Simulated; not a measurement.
# Ni3S3ClLuO4Bi2, revPBE: a self-consistent calculation at fixed positions

Program: an electronic-structure code (development build), plane waves with its own PAW datasets. The cell is a stack of two films. It was generated, and needn't be a real material.

## Input

Lengths are in Å, energies in eV and positions fractional. Keys for the starting density, mixing and convergence are left out.

```yaml
crystal:
  lattice:
    - [3.662106, -0.116758, 0.043208]
    - [0.116758, -3.637896, 0.051515]
    - [0.203766, -0.242941, 17.410212]
  atoms:
    - { symbol: Ni, position: [0.742868, 0.833156, 0.061865] }
    - { symbol: Ni, position: [0.314503, 0.333851, 0.203279] }
    - { symbol: Ni, position: [0.708795, 0.798096, 0.318103] }
    - { symbol: S, position: [0.306941, 0.288714, 0.062484] }
    - { symbol: S, position: [0.792062, 0.805941, 0.188291] }
    - { symbol: S, position: [0.302209, 0.277641, 0.33883] }
    - { symbol: Cl, position: [0.992958, 0.37515, 0.578219] }
    - { symbol: Lu, position: [0.970652, 0.367661, 0.872129] }
    - { symbol: O, position: [0.094471, 0.849961, 0.790281] }
    - { symbol: O, position: [0.541584, 0.357252, 0.773446] }
    - { symbol: O, position: [0.074406, 0.811857, 0.953337] }
    - { symbol: O, position: [0.500477, 0.37443, 0.932156] }
    - { symbol: Bi, position: [0.573202, 0.85529, 0.70707] }
    - { symbol: Bi, position: [0.561169, 0.858179, 0.463339] }
kpoints:
  mp_grid: { grid: [5, 5, 1], shift: [0.5, 0.0, 0.5] }
magnetization:
  spin_polarized: false
scf:
  occupations: { method: fermi_dirac }
  lower_state_search: "off"
hamiltonian:
  pseudopotentials: { kind: paw }
  xc: revpbe
basis:
  ecutwfc: 420
```

## Result

- Free energy: -63156.0058 eV per cell, -4511.1433 eV per atom (its zero depends on the PAW datasets)
- Energy extrapolated to zero smearing: -63155.8408 eV per cell
- Valence electrons: 158
- k-points at the start of the run: 13
- Spin: not polarised

Electrons near each atom are the smooth valence density's integral over a sphere (radii in Å: Ni 1.38, S 1.32, Cl 1.28, Lu 1.40, O 0.95, Bi 1.40). The spheres may overlap, only waves up to 11 Å⁻¹ are summed, and the values aren't ionic charges.

| Atom | Electrons |
|---|---|
| Ni 1 | 17.46 |
| Ni 2 | 17.40 |
| Ni 3 | 17.63 |
| S 4 | 5.13 |
| S 5 | 5.38 |
| S 6 | 5.33 |
| Cl 7 | 6.19 |
| Lu 8 | 23.18 |
| O 9 | 5.64 |
| O 10 | 5.70 |
| O 11 | 5.46 |
| O 12 | 5.58 |
| Bi 13 | 12.79 |
| Bi 14 | 12.69 |

Long-wave Fourier components of the smooth valence density, as its integral over the cell times exp(-iG·r), in electrons:

| h k l | d, Å | Re | Im |
|---|---|---|---|
| 0 0 1 | 17.402 | 25.2 | -5.05 |
| 0 0 2 | 8.701 | -14.5 | 18.1 |
| 0 0 3 | 5.801 | -6.92 | 1.97 |
| 0 0 4 | 4.350 | -0.79 | -5.42 |
| 1 0 0 | 3.656 | -6.86 | 19.9 |
| 0 1 0 | 3.631 | -1.99 | 9.24 |
| 1 0 1 | 3.594 | 19.7 | 16.6 |
| 0 1 1 | 3.574 | -1.02 | -19.7 |
| 1 0 -1 | 3.562 | 17.7 | -18.7 |
| 0 1 -1 | 3.536 | -22.0 | -4.48 |
| 0 0 5 | 3.480 | -17.6 | -9.62 |
| 1 0 2 | 3.397 | 2.64 | 22.7 |
| 0 1 2 | 3.384 | 11.3 | -1.78 |
| 1 0 -2 | 3.344 | 13.7 | -6.38 |

This state isn't known to be the ground state.
